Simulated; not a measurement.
# O6WK2Ni, PBE: a self-consistent calculation at fixed positions

Program: an electronic-structure code (development build), plane waves with its own PAW datasets. The cell is a known structure type with other elements put in, at an estimated volume. It was generated, and needn't be a real material.

## Input

Lengths are in Å, energies in eV and positions fractional. Keys for the starting density, mixing and convergence are left out.

```yaml
crystal:
  lattice:
    - [0.0, 5.633131, 0.0]
    - [5.633131, 0.0, 0.0]
    - [2.816565, 2.816565, -4.010682]
  atoms:
    - { symbol: O, position: [0.227, 0.289, 0.0] }
    - { symbol: O, position: [0.289, 0.773, 0.0] }
    - { symbol: O, position: [0.773, 0.711, 0.0] }
    - { symbol: O, position: [0.711, 0.227, 0.0] }
    - { symbol: O, position: [0.255, 0.255, 0.49] }
    - { symbol: O, position: [0.745, 0.745, 0.51] }
    - { symbol: W, position: [0.5, 0.5, 0.0] }
    - { symbol: K, position: [0.75, 0.25, 0.5] }
    - { symbol: K, position: [0.25, 0.75, 0.5] }
    - { symbol: Ni, position: [0.0, 0.0, 0.0] }
kpoints:
  mp_grid: { grid: [4, 4, 5], shift: [0.5, 0.5, 0.0] }
magnetization:
  spin_polarized: false
scf:
  occupations: { method: fermi_dirac }
  lower_state_search: "off"
hamiltonian:
  pseudopotentials: { kind: paw }
  xc: pbe
basis:
  ecutwfc: 420
```

## Result

- Free energy: -22704.4716 eV per cell, -2270.4472 eV per atom (its zero depends on the PAW datasets)
- Energy extrapolated to zero smearing: -22704.3432 eV per cell
- Valence electrons: 86
- k-points at the start of the run: 40
- Spin: not polarised

Electrons near each atom are the smooth valence density's integral over a sphere (radii in Å: O 0.95, W 1.40, K 1.40, Ni 1.38). The spheres may overlap, only waves up to 11 Å⁻¹ are summed, and the values aren't ionic charges.

| Atom | Electrons |
|---|---|
| O 1 | 5.63 |
| O 2 | 5.63 |
| O 3 | 5.63 |
| O 4 | 5.63 |
| O 5 | 5.62 |
| O 6 | 5.62 |
| W 7 | 13.15 |
| K 8 | 7.92 |
| K 9 | 7.92 |
| Ni 10 | 17.50 |

Long-wave Fourier components of the smooth valence density, as its integral over the cell times exp(-iG·r), in electrons:

| h k l | d, Å | Re | Im |
|---|---|---|---|
| 0 1 0 | 4.610 | 4.08 | 0.00 |
| 1 0 0 | 4.610 | 4.08 | 0.00 |
| 0 1 1 | 4.610 | 4.08 | 0.00 |
| 1 0 1 | 4.610 | 4.08 | 0.00 |
| 0 0 1 | 4.011 | 21.7 | 0.00 |
| 1 1 1 | 3.983 | 20.9 | 0.00 |
| 1 -1 0 | 3.983 | 20.9 | 0.00 |
| 1 1 0 | 2.826 | 20.0 | 0.00 |
| 1 1 2 | 2.826 | 20.0 | 0.00 |
| 1 -1 1 | 2.826 | 20.0 | 0.00 |
| 1 -1 -1 | 2.826 | 20.0 | 0.00 |
| 0 2 1 | 2.817 | 21.9 | 0.00 |
| 2 0 1 | 2.817 | 21.9 | 0.00 |
| 0 1 2 | 2.416 | 6.52 | 0.00 |

This state isn't known to be the ground state.
